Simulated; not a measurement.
# Pb2Tl4Hf2Se8, PBE: a self-consistent calculation at fixed positions

Program: an electronic-structure code (development build), plane waves with its own PAW datasets. The cell is a slab in vacuum. It was generated, and needn't be a real material.

## Input

Lengths are in Å, energies in eV and positions fractional. Keys for the starting density, mixing and convergence are left out.

```yaml
crystal:
  lattice:
    - [9.084782, 0.0, 0.0]
    - [1.890114, 6.794615, 0.0]
    - [0.0, 0.0, 20.224387]
  atoms:
    - { symbol: Pb, position: [0.814602, 0.79975, 0.105658] }
    - { symbol: Pb, position: [0.934316, 0.232136, 0.024474] }
    - { symbol: Tl, position: [0.322578, 0.814282, 0.119655] }
    - { symbol: Tl, position: [0.095253, 0.913503, 0.292203] }
    - { symbol: Tl, position: [0.476214, 0.211278, 0.014663] }
    - { symbol: Tl, position: [0.19705, 0.403801, 0.207115] }
    - { symbol: Hf, position: [0.589349, 0.919171, 0.303879] }
    - { symbol: Hf, position: [0.689623, 0.379594, 0.212636] }
    - { symbol: Se, position: [0.748481, 0.183731, 0.309823] }
    - { symbol: Se, position: [0.446377, 0.650991, 0.254215] }
    - { symbol: Se, position: [0.554329, 0.108867, 0.187552] }
    - { symbol: Se, position: [0.8323, 0.671748, 0.25085] }
    - { symbol: Se, position: [0.14113, 0.544872, 0.054657] }
    - { symbol: Se, position: [0.341254, 0.159354, 0.34428] }
    - { symbol: Se, position: [0.669029, 0.496172, 0.087294] }
    - { symbol: Se, position: [0.979349, 0.130051, 0.171903] }
kpoints:
  mp_grid: { grid: [2, 3, 1], shift: [0.5, 0.0, 0.0] }
magnetization:
  spin_polarized: false
scf:
  occupations: { method: fermi_dirac }
  lower_state_search: "off"
hamiltonian:
  pseudopotentials: { kind: paw }
  xc: pbe
basis:
  ecutwfc: 420
```

## Result

- Free energy: -144792.9318 eV per cell, -9049.5582 eV per atom (its zero depends on the PAW datasets)
- Energy extrapolated to zero smearing: -144792.9010 eV per cell
- Valence electrons: 260
- k-points at the start of the run: 3
- Spin: not polarised

Electrons near each atom are the smooth valence density's integral over a sphere (radii in Å: Pb 1.40, Tl 1.40, Hf 1.40, Se 1.40). The spheres may overlap, only waves up to 11 Å⁻¹ are summed, and the values aren't ionic charges.

| Atom | Electrons |
|---|---|
| Pb 1 | 11.84 |
| Pb 2 | 11.82 |
| Tl 3 | 11.14 |
| Tl 4 | 11.15 |
| Tl 5 | 11.09 |
| Tl 6 | 11.15 |
| Hf 7 | 23.87 |
| Hf 8 | 24.02 |
| Se 9 | 15.22 |
| Se 10 | 15.05 |
| Se 11 | 15.09 |
| Se 12 | 15.05 |
| Se 13 | 14.81 |
| Se 14 | 14.94 |
| Se 15 | 15.05 |
| Se 16 | 14.93 |

Long-wave Fourier components of the smooth valence density, as its integral over the cell times exp(-iG·r), in electrons:

| h k l | d, Å | Re | Im |
|---|---|---|---|
| 0 0 1 | 20.224 | 70.6 | -196 |
| 0 0 2 | 10.112 | -82.5 | -48.2 |
| 1 0 0 | 8.752 | -28.5 | 41.1 |
| 1 0 1 | 8.033 | 51.1 | 38.2 |
| 1 0 -1 | 8.033 | -25.8 | -20.0 |
| 0 1 0 | 6.795 | 6.75 | -23.8 |
| 0 0 3 | 6.742 | 21.4 | 30.3 |
| 1 0 2 | 6.618 | 40.5 | -48.1 |
| 1 0 -2 | 6.618 | 15.4 | -14.7 |
| 0 1 1 | 6.441 | -37.9 | -22.2 |
| 0 1 -1 | 6.441 | -19.4 | 2.35 |
| 1 1 0 | 6.238 | 1.47 | -0.99 |
| 1 1 1 | 5.961 | 8.33 | -3.47 |
| 1 1 -1 | 5.961 | 18.6 | 2.68 |

This state isn't known to be the ground state.
